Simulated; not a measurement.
# PdO6Sm3, r2SCAN: a self-consistent calculation at fixed positions

Program: an electronic-structure code (development build), plane waves with its own PAW datasets. The cell is a known structure type with other elements put in, at an estimated volume. It was generated, and needn't be a real material.

## Input

Lengths are in Å, energies in eV and positions fractional. Keys for the starting density, mixing and convergence are left out.

```yaml
crystal:
  lattice:
    - [3.643222, 0.0, 0.0]
    - [-0.07896, 5.503657, 0.0]
    - [-1.553315, -0.134764, 6.735933]
  atoms:
    - { symbol: Pd, position: [0.0, 0.0, 0.0] }
    - { symbol: O, position: [0.13, 0.797, 0.793] }
    - { symbol: O, position: [0.87, 0.203, 0.207] }
    - { symbol: O, position: [0.162, 0.303, 0.885] }
    - { symbol: O, position: [0.838, 0.697, 0.115] }
    - { symbol: Sm, position: [0.0, 0.0, 0.5] }
    - { symbol: Sm, position: [0.3886, 0.4763, 0.2362] }
    - { symbol: Sm, position: [0.6114, 0.5237, 0.7638] }
    - { symbol: O, position: [0.484, 0.741, 0.478] }
    - { symbol: O, position: [0.516, 0.259, 0.522] }
kpoints:
  mp_grid: { grid: [5, 3, 3], shift: [0.5, 0.5, 0.5] }
magnetization:
  spin_polarized: false
scf:
  occupations: { method: fermi_dirac }
  lower_state_search: standard
hamiltonian:
  pseudopotentials: { kind: paw }
  xc: r2scan
basis:
  ecutwfc: 500
```

## Result

- Free energy: -35169.3034 eV per cell, -3516.9303 eV per atom (its zero depends on the PAW datasets)
- Energy extrapolated to zero smearing: -35168.9173 eV per cell
- Valence electrons: 102
- k-points at the start of the run: 23
- Spin: not polarised

Electrons near each atom are the smooth valence density's integral over a sphere (radii in Å: Pd 1.40, O 0.95, Sm 1.40). The spheres may overlap, only waves up to 11 Å⁻¹ are summed, and the values aren't ionic charges.

| Atom | Electrons |
|---|---|
| Pd 1 | 17.78 |
| O 2 | 5.75 |
| O 3 | 5.75 |
| O 4 | 5.70 |
| O 5 | 5.70 |
| Sm 6 | 13.76 |
| Sm 7 | 13.81 |
| Sm 8 | 13.81 |
| O 9 | 5.78 |
| O 10 | 5.78 |

Long-wave Fourier components of the smooth valence density, as its integral over the cell times exp(-iG·r), in electrons:

| h k l | d, Å | Re | Im |
|---|---|---|---|
| 0 0 1 | 6.736 | 5.29 | 0.00 |
| 0 1 0 | 5.503 | 2.03 | 0.00 |
| 0 1 -1 | 4.304 | 4.83 | 0.00 |
| 0 1 1 | 4.220 | -5.21 | 0.00 |
| 1 0 0 | 3.550 | 9.51 | 0.00 |
| 1 0 -1 | 3.479 | 17.4 | 0.00 |
| 0 0 2 | 3.368 | 5.49 | 0.00 |
| 1 -1 0 | 3.008 | 35.7 | 0.00 |
| 1 1 0 | 2.958 | 31.8 | 0.00 |
| 1 -1 -1 | 2.951 | -5.54 | 0.00 |
| 1 1 -1 | 2.931 | -10.9 | 0.00 |
| 0 1 -2 | 2.898 | 31.7 | 0.00 |
| 1 0 1 | 2.884 | 15.9 | 0.00 |
| 0 1 2 | 2.847 | 33.4 | 0.00 |

This state isn't known to be the ground state.
